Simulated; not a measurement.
# UBr4O4Rb2, a composed functional: a self-consistent calculation at fixed positions

Program: an electronic-structure code (development build), plane waves with its own PAW datasets. The cell matches entry 4326619 of the Crystallography Open Database, at 1.030 times its volume per atom.

## Input

Lengths are in Å, energies in eV and positions fractional. Keys for the starting density, mixing and convergence are left out.

```yaml
crystal:
  lattice:
    - [6.93075534, 0.0, 0.0]
    - [-3.21429686, 6.21161119, 0.0]
    - [-1.24142534, -1.21839689, 7.61743744]
  atoms:
    - { symbol: U, position: [0.0, 0.0, 0.5] }
    - { symbol: Br, position: [0.17431, 0.39301, 0.35587] }
    - { symbol: Br, position: [0.82569, 0.60699, 0.64413] }
    - { symbol: Br, position: [0.22613, 0.23104, 0.8447] }
    - { symbol: Br, position: [0.77387, 0.76896, 0.1553] }
    - { symbol: O, position: [0.7634, 0.0281, 0.5246] }
    - { symbol: O, position: [0.2366, 0.9719, 0.4754] }
    - { symbol: O, position: [0.2535, 0.7771, 0.0685] }
    - { symbol: O, position: [0.7465, 0.2229, 0.9315] }
    - { symbol: Rb, position: [0.57143, 0.22727, 0.24637] }
    - { symbol: Rb, position: [0.42857, 0.77273, 0.75363] }
kpoints:
  mp_grid: { grid: [3, 3, 3], shift: [0.0, 0.5, 0.0] }
magnetization:
  spin_polarized: false
scf:
  occupations: { method: methfessel_paxton, width: 0.2066 }
  lower_state_search: "off"
hamiltonian:
  pseudopotentials: { kind: paw }
  xc: { exchange: { pbe: 0.51, rpbe: 0.49 }, correlation: pbe }
basis:
  ecutwfc: 420
```

## Result

- Free energy: -34060.6565 eV per cell, -3096.4233 eV per atom (its zero depends on the PAW datasets)
- Energy extrapolated to zero smearing: -34060.6222 eV per cell
- Valence electrons: 84
- k-points at the start of the run: 14
- Spin: not polarised

Electrons near each atom are the smooth valence density's integral over a sphere (radii in Å: U 1.40, Br 1.40, O 0.95, Rb 1.40). The spheres may overlap, only waves up to 11 Å⁻¹ are summed, and the values aren't ionic charges.

| Atom | Electrons |
|---|---|
| U 1 | 12.10 |
| Br 2 | 6.04 |
| Br 3 | 6.04 |
| Br 4 | 5.98 |
| Br 5 | 5.98 |
| O 6 | 5.84 |
| O 7 | 5.84 |
| O 8 | 5.16 |
| O 9 | 5.16 |
| Rb 10 | 7.45 |
| Rb 11 | 7.45 |

Long-wave Fourier components of the smooth valence density, as the integral over the cell of the density times exp(-iG·r), in electrons:

| h k l | d, Å | Re | Im |
|---|---|---|---|
| 0 0 1 | 7.617 | -12.9 | 0.00 |
| 0 1 0 | 6.134 | 18.1 | 0.00 |
| 1 0 0 | 6.014 | 5.48 | 0.00 |
| 1 -1 0 | 5.938 | 3.88 | 0.00 |
| 1 0 -1 | 5.302 | -14.0 | 0.00 |
| 0 1 -1 | 5.195 | -8.07 | 0.00 |
| 1 -1 -1 | 4.820 | -8.38 | 0.00 |
| 1 -1 1 | 4.557 | -18.7 | 0.00 |
| 0 1 1 | 4.447 | -16.4 | 0.00 |
| 1 0 1 | 4.296 | -11.3 | 0.00 |
| 0 0 2 | 3.809 | 7.88 | 0.00 |
| 1 0 -2 | 3.581 | 6.32 | 0.00 |
| 1 1 0 | 3.533 | 7.90 | 0.00 |
| 1 1 -1 | 3.508 | -11.7 | 0.00 |

This state isn't known to be the ground state.
